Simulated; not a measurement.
# F8Li4Cs4, a composed functional: a self-consistent calculation at fixed positions

Program: an electronic-structure code (development build), plane waves with its own PAW datasets. The cell matches entry 4343820 of the Crystallography Open Database, at 0.987 times its volume per atom.

## Input

Lengths are in Å, energies in eV and positions fractional. Keys for the starting density, mixing and convergence are left out.

```yaml
crystal:
  lattice:
    - [5.983137, 0.0, 0.0]
    - [2.991569, -5.793987, 0.0]
    - [0.115123, 0.0, -8.142622]
  atoms:
    - { symbol: F, position: [0.663, 0.674, 0.75] }
    - { symbol: F, position: [0.337, 0.326, 0.25] }
    - { symbol: Li, position: [0.459, 0.582, 0.638] }
    - { symbol: Li, position: [0.959, 0.582, 0.862] }
    - { symbol: Li, position: [0.541, 0.418, 0.362] }
    - { symbol: Li, position: [0.041, 0.418, 0.138] }
    - { symbol: Cs, position: [0.6617, 0.1822, 0.9275] }
    - { symbol: Cs, position: [0.1561, 0.1822, 0.5725] }
    - { symbol: Cs, position: [0.3383, 0.8178, 0.0725] }
    - { symbol: Cs, position: [0.8439, 0.8178, 0.4275] }
    - { symbol: F, position: [0.151, 0.698, 0.75] }
    - { symbol: F, position: [0.849, 0.302, 0.25] }
    - { symbol: F, position: [0.601, 0.286, 0.577] }
    - { symbol: F, position: [0.113, 0.286, 0.923] }
    - { symbol: F, position: [0.399, 0.714, 0.423] }
    - { symbol: F, position: [0.887, 0.714, 0.077] }
kpoints:
  mp_grid: { grid: [4, 3, 3], shift: [0.5, 0.0, 0.5] }
magnetization:
  spin_polarized: false
scf:
  occupations: { method: fermi_dirac }
  lower_state_search: "off"
hamiltonian:
  pseudopotentials: { kind: paw }
  xc: { exchange: { b88: 0.7, slater: 0.3 }, correlation: lda }
basis:
  ecutwfc: 420
```

## Result

- Free energy: -30065.2550 eV per cell, -1879.0784 eV per atom (its zero depends on the PAW datasets)
- Energy extrapolated to zero smearing: -30065.2550 eV per cell
- Valence electrons: 104
- k-points at the start of the run: 18
- Spin: not polarised

Electrons near each atom are the smooth valence density's integral over a sphere (radii in Å: F 0.96, Li 1.40, Cs 1.40). The spheres may overlap, only waves up to 11 Å⁻¹ are summed, and the values aren't ionic charges.

| Atom | Electrons |
|---|---|
| F 1 | 6.72 |
| F 2 | 6.72 |
| Li 3 | 4.31 |
| Li 4 | 4.31 |
| Li 5 | 4.31 |
| Li 6 | 4.31 |
| Cs 7 | 6.71 |
| Cs 8 | 6.71 |
| Cs 9 | 6.71 |
| Cs 10 | 6.71 |
| F 11 | 6.71 |
| F 12 | 6.71 |
| F 13 | 6.74 |
| F 14 | 6.74 |
| F 15 | 6.74 |
| F 16 | 6.74 |

Long-wave Fourier components of the smooth valence density, as its integral over the cell times exp(-iG·r), in electrons:

| h k l | d, Å | Re | Im |
|---|---|---|---|
| 0 1 0 | 5.794 | -14.5 | 0.00 |
| 1 0 0 | 5.316 | 0.58 | 0.00 |
| 1 1 0 | 5.316 | 0.58 | 0.00 |
| 0 1 1 | 4.721 | -6.76 | 0.00 |
| 0 1 -1 | 4.721 | 6.76 | 0.00 |
| 1 0 1 | 4.477 | 13.0 | 0.00 |
| 1 1 1 | 4.477 | -13.0 | 0.00 |
| 1 0 -1 | 4.426 | 13.6 | 0.00 |
| 1 1 -1 | 4.426 | -13.6 | 0.00 |
| 0 0 2 | 4.071 | -0.65 | 0.00 |
| 0 1 2 | 3.331 | 11.1 | 0.00 |
| 0 1 -2 | 3.331 | 11.1 | 0.00 |
| 1 0 2 | 3.252 | -0.23 | 0.00 |
| 1 1 2 | 3.252 | -0.23 | 0.00 |

This state isn't known to be the ground state.
